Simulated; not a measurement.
# Sn4Nd4Ni3, a composed functional: a self-consistent calculation at fixed positions

Program: an electronic-structure code (development build), plane waves with its own PAW datasets. The cell is a crystal's, with a point defect. It was generated, and needn't be a real material.

## Input

Lengths are in Å, energies in eV and positions fractional. Keys for the starting density, mixing and convergence are left out.

```yaml
crystal:
  lattice:
    - [7.637881, -0.073843, 0.102465]
    - [-0.045515, 4.452268, 0.086716]
    - [0.10806, 0.148368, 8.03075]
  atoms:
    - { symbol: Sn, position: [0.323347, 0.202505, 0.410402] }
    - { symbol: Sn, position: [0.212356, 0.761137, 0.909334] }
    - { symbol: Sn, position: [0.799029, 0.26703, 0.081649] }
    - { symbol: Sn, position: [0.701357, 0.777368, 0.610443] }
    - { symbol: Nd, position: [0.005779, 0.2485, 0.693971] }
    - { symbol: Nd, position: [0.503494, 0.751184, 0.202058] }
    - { symbol: Nd, position: [0.501502, 0.2154, 0.824187] }
    - { symbol: Nd, position: [0.000567, 0.709541, 0.276525] }
    - { symbol: Ni, position: [0.201034, 0.22769, 0.106795] }
    - { symbol: Ni, position: [0.313147, 0.755166, 0.598204] }
    - { symbol: Ni, position: [0.699701, 0.270308, 0.419703] }
kpoints:
  mp_grid: { grid: [3, 4, 3], shift: [0.0, 0.0, 0.5] }
magnetization:
  spin_polarized: false
scf:
  occupations: { method: fermi_dirac }
  lower_state_search: "off"
hamiltonian:
  pseudopotentials: { kind: paw }
  xc: { exchange: slater, correlation: pbe }
basis:
  ecutwfc: 420
```

## Result

- Free energy: -68820.3147 eV per cell, -6256.3922 eV per atom (its zero depends on the PAW datasets)
- Energy extrapolated to zero smearing: -68819.0865 eV per cell
- Valence electrons: 166
- k-points at the start of the run: 19
- Spin: not polarised

Electrons near each atom are the smooth valence density's integral over a sphere (radii in Å: Sn 1.40, Nd 1.40, Ni 1.38). The spheres may overlap, only waves up to 11 Å⁻¹ are summed, and the values aren't ionic charges.

| Atom | Electrons |
|---|---|
| Sn 1 | 12.40 |
| Sn 2 | 12.40 |
| Sn 3 | 12.30 |
| Sn 4 | 12.31 |
| Nd 5 | 11.43 |
| Nd 6 | 11.49 |
| Nd 7 | 11.51 |
| Nd 8 | 11.47 |
| Ni 9 | 17.46 |
| Ni 10 | 17.48 |
| Ni 11 | 17.39 |

Long-wave Fourier components of the smooth valence density, as its integral over the cell times exp(-iG·r), in electrons:

| h k l | d, Å | Re | Im |
|---|---|---|---|
| 0 0 1 | 8.024 | -11.4 | -8.45 |
| 1 0 0 | 7.635 | -9.44 | -15.5 |
| 1 0 1 | 5.608 | 18.5 | -16.9 |
| 1 0 -1 | 5.457 | 6.57 | -8.98 |
| 0 1 0 | 4.449 | 5.13 | -15.1 |
| 0 0 2 | 4.012 | 4.74 | -17.4 |
| 0 1 1 | 3.956 | -14.9 | -6.12 |
| 1 -1 0 | 3.879 | -19.6 | -1.44 |
| 0 1 -1 | 3.829 | 15.1 | -14.3 |
| 2 0 0 | 3.817 | -32.0 | -4.58 |
| 1 1 0 | 3.810 | 9.79 | -12.4 |
| 1 0 2 | 3.592 | -11.5 | -9.99 |
| 1 -1 -1 | 3.519 | 14.8 | 10.4 |
| 1 0 -2 | 3.512 | 0.94 | 7.28 |

This state isn't known to be the ground state.
